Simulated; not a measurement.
# Ni2Sb4, a composed functional: a self-consistent calculation at fixed positions

Program: an electronic-structure code (development build), plane waves with its own PAW datasets. The cell is a known structure type with other elements put in, at an estimated volume. It was generated, and needn't be a real material.

## Input

Lengths are in Å, energies in eV and positions fractional. Keys for the starting density, mixing and convergence are left out.

```yaml
crystal:
  lattice:
    - [5.584081, 0.0, 0.0]
    - [0.0, 5.584081, 0.0]
    - [0.0, 0.0, 3.686484]
  atoms:
    - { symbol: Ni, position: [0.0, 0.0, 0.0] }
    - { symbol: Ni, position: [0.5, 0.5, 0.5] }
    - { symbol: Sb, position: [0.303, 0.303, 0.0] }
    - { symbol: Sb, position: [0.197, 0.803, 0.5] }
    - { symbol: Sb, position: [0.697, 0.697, 0.0] }
    - { symbol: Sb, position: [0.803, 0.197, 0.5] }
kpoints:
  mp_grid: { grid: [2, 2, 4], shift: [0, 0, 0] }
magnetization:
  spin_polarized: false
scf:
  occupations: { method: methfessel_paxton, width: 0.0315 }
hamiltonian:
  pseudopotentials: { kind: paw }
  xc: { preset: r2scan0, exx: 0.385 }
basis:
  ecutwfc: 500
```

## Result

The hybrid ran on the mesh above. Its free energy and density were then corrected to a 3×3×5 mesh, by adding the change that an r2SCAN run showed between the two meshes.

- Free energy: -37676.1535 eV per cell, -6279.3589 eV per atom (its zero depends on the PAW datasets)
- Valence electrons: 96
- k-points at the start of the run: 9
- Spin: not polarised

Electrons near each atom are the smooth valence density's integral over a sphere (radii in Å: Ni 1.38, Sb 1.40). The spheres may overlap, only waves up to 11 Å⁻¹ are summed, and the values aren't ionic charges.

| Atom | Electrons |
|---|---|
| Ni 1 | 18.63 |
| Ni 2 | 18.63 |
| Sb 3 | 13.25 |
| Sb 4 | 13.25 |
| Sb 5 | 13.25 |
| Sb 6 | 13.25 |

Long-wave Fourier components of the smooth valence density, as its integral over the cell times exp(-iG·r), in electrons:

| h k l | d, Å | Re | Im |
|---|---|---|---|
| 1 1 0 | 3.949 | 35.2 | 0.00 |
| 1 -1 0 | 3.949 | 35.2 | 0.00 |
| 0 1 1 | 3.076 | 16.1 | 0.00 |
| 0 1 -1 | 3.076 | 16.1 | 0.00 |
| 1 0 1 | 3.076 | 16.1 | 0.00 |
| 1 0 -1 | 3.076 | 16.1 | 0.00 |
| 0 2 0 | 2.792 | 0.41 | 0.00 |
| 2 0 0 | 2.792 | 0.41 | 0.00 |
| 1 1 1 | 2.695 | -28.8 | 0.00 |
| 1 1 -1 | 2.695 | -28.8 | 0.00 |
| 1 -1 1 | 2.695 | 28.8 | 0.00 |
| 1 -1 -1 | 2.695 | 28.8 | 0.00 |
| 1 2 0 | 2.497 | 17.5 | 0.00 |
| 1 -2 0 | 2.497 | -17.5 | 0.00 |

This state isn't known to be the ground state.
